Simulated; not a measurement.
# Hg4Cu2Er2, PBE: a self-consistent calculation at fixed positions

Program: an electronic-structure code (development build), plane waves with its own PAW datasets. The cell is a known structure type with other elements put in, then strained and with its atoms displaced. It was generated, and needn't be a real material.

## Input

Lengths are in Å, energies in eV and positions fractional. Keys for the starting density, mixing and convergence are left out.

```yaml
crystal:
  lattice:
    - [3.679918, 5.470756, 0.256089]
    - [3.613739, -5.426692, -0.370527]
    - [0.072094, -0.262839, -4.511083]
  atoms:
    - { symbol: Hg, position: [0.618856, 0.762524, 0.768406] }
    - { symbol: Hg, position: [0.37928, 0.184439, 0.28814] }
    - { symbol: Hg, position: [0.830151, 0.673681, 0.229464] }
    - { symbol: Hg, position: [0.201023, 0.395413, 0.755027] }
    - { symbol: Cu, position: [0.695135, 0.289103, 0.688646] }
    - { symbol: Cu, position: [0.328468, 0.726287, 0.220309] }
    - { symbol: Er, position: [0.113024, 0.893087, 0.71209] }
    - { symbol: Er, position: [0.914389, 0.184082, 0.248723] }
kpoints:
  mp_grid: { grid: [3, 3, 4], shift: [0.0, 0.0, 0.5] }
magnetization:
  spin_polarized: false
scf:
  occupations: { method: fermi_dirac }
  lower_state_search: "off"
hamiltonian:
  pseudopotentials: { kind: paw }
  xc: pbe
basis:
  ecutwfc: 420
```

## Result

- Free energy: -92676.5089 eV per cell, -11584.5636 eV per atom (its zero depends on the PAW datasets)
- Energy extrapolated to zero smearing: -92675.9278 eV per cell
- Valence electrons: 162
- k-points at the start of the run: 18
- Spin: not polarised

Electrons near each atom are the smooth valence density's integral over a sphere (radii in Å: Hg 1.40, Cu 1.40, Er 1.40). The spheres may overlap, only waves up to 11 Å⁻¹ are summed, and the values aren't ionic charges.

| Atom | Electrons |
|---|---|
| Hg 1 | 18.68 |
| Hg 2 | 18.69 |
| Hg 3 | 18.73 |
| Hg 4 | 18.69 |
| Cu 5 | 18.29 |
| Cu 6 | 18.24 |
| Er 7 | 20.09 |
| Er 8 | 20.02 |

Long-wave Fourier components of the smooth valence density, as its integral over the cell times exp(-iG·r), in electrons:

| h k l | d, Å | Re | Im |
|---|---|---|---|
| 1 0 0 | 6.092 | 5.24 | -3.18 |
| 0 1 0 | 6.008 | 2.47 | 0.92 |
| 1 -1 0 | 5.421 | 4.62 | 0.09 |
| 0 0 1 | 4.487 | -6.67 | -0.95 |
| 0 1 1 | 3.763 | -5.47 | 7.68 |
| 1 0 -1 | 3.679 | 2.05 | 1.55 |
| 1 -1 -1 | 3.671 | 3.71 | 6.02 |
| 1 1 0 | 3.645 | 9.96 | -9.45 |
| 1 0 1 | 3.550 | -1.98 | -3.38 |
| 0 1 -1 | 3.448 | -3.80 | 16.5 |
| 1 -1 1 | 3.275 | 2.98 | 17.7 |
| 2 -1 0 | 3.257 | 10.4 | 0.67 |
| 1 -2 0 | 3.219 | 0.08 | -25.3 |
| 2 0 0 | 3.046 | -25.6 | 4.66 |

This state isn't known to be the ground state.
